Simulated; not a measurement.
# SrSb2O6, HSE06: a self-consistent calculation at fixed positions

Program: an electronic-structure code (development build), plane waves with its own PAW datasets. The cell matches entry 2009657 of the Crystallography Open Database, at 1.042 times its volume per atom.

## Input

Lengths are in Å, energies in eV and positions fractional. Keys for the starting density, mixing and convergence are left out.

```yaml
crystal:
  lattice:
    - [2.672996, 4.629762, 0.0]
    - [-2.672996, 4.629762, 0.0]
    - [0.0, 0.0, 5.440796]
  atoms:
    - { symbol: Sr, position: [0.0, 0.0, 0.0] }
    - { symbol: Sb, position: [0.33333, 0.33334, 0.5] }
    - { symbol: Sb, position: [0.66667, 0.66666, 0.5] }
    - { symbol: O, position: [0.3798, 0.6202, 0.3035] }
    - { symbol: O, position: [0.0, 0.3798, 0.3035] }
    - { symbol: O, position: [0.6202, 0.0, 0.3035] }
    - { symbol: O, position: [0.0, 0.6202, 0.6965] }
    - { symbol: O, position: [0.6202, 0.3798, 0.6965] }
    - { symbol: O, position: [0.3798, 0.0, 0.6965] }
kpoints:
  mp_grid: { grid: [2, 2, 2], shift: [0, 0, 0] }
magnetization:
  spin_polarized: false
scf:
  occupations: { method: fermi_dirac }
hamiltonian:
  pseudopotentials: { kind: paw }
  xc: hse06
basis:
  ecutwfc: 420
```

## Result

The hybrid ran on the mesh above. Its free energy and density were then corrected to a 4×4×4 mesh, by adding the change that a PBE run showed between the two meshes.

- Free energy: -19929.5509 eV per cell, -2214.3945 eV per atom (its zero depends on the PAW datasets)
- Valence electrons: 76
- k-points at the start of the run: 4
- Spin: not polarised

Electrons near each atom are the smooth valence density's integral over a sphere (radii in Å: Sr 1.40, Sb 1.40, O 0.95). The spheres may overlap, only waves up to 11 Å⁻¹ are summed, and the values aren't ionic charges.

| Atom | Electrons |
|---|---|
| Sr 1 | 7.94 |
| Sb 2 | 13.97 |
| Sb 3 | 13.97 |
| O 4 | 5.80 |
| O 5 | 5.80 |
| O 6 | 5.80 |
| O 7 | 5.80 |
| O 8 | 5.80 |
| O 9 | 5.80 |

Long-wave Fourier components of the smooth valence density, as its integral over the cell times exp(-iG·r), in electrons:

| h k l | d, Å | Re | Im |
|---|---|---|---|
| 0 0 1 | 5.441 | -27.8 | 0.00 |
| 0 1 0 | 4.630 | -9.45 | 0.00 |
| 1 0 0 | 4.630 | -9.45 | 0.00 |
| 1 1 0 | 4.630 | -9.45 | 0.00 |
| 0 1 1 | 3.526 | 16.6 | 0.00 |
| 0 1 -1 | 3.526 | 16.6 | 0.00 |
| 1 0 1 | 3.526 | 16.6 | 0.00 |
| 1 0 -1 | 3.526 | 16.6 | 0.00 |
| 1 1 1 | 3.526 | 16.6 | 0.00 |
| 1 1 -1 | 3.526 | 16.6 | 0.00 |
| 0 0 2 | 2.720 | 0.45 | 0.00 |
| 1 -1 0 | 2.673 | 8.12 | 0.00 |
| 1 2 0 | 2.673 | 8.12 | 0.00 |
| 2 1 0 | 2.673 | 8.12 | 0.00 |

This state isn't known to be the ground state.
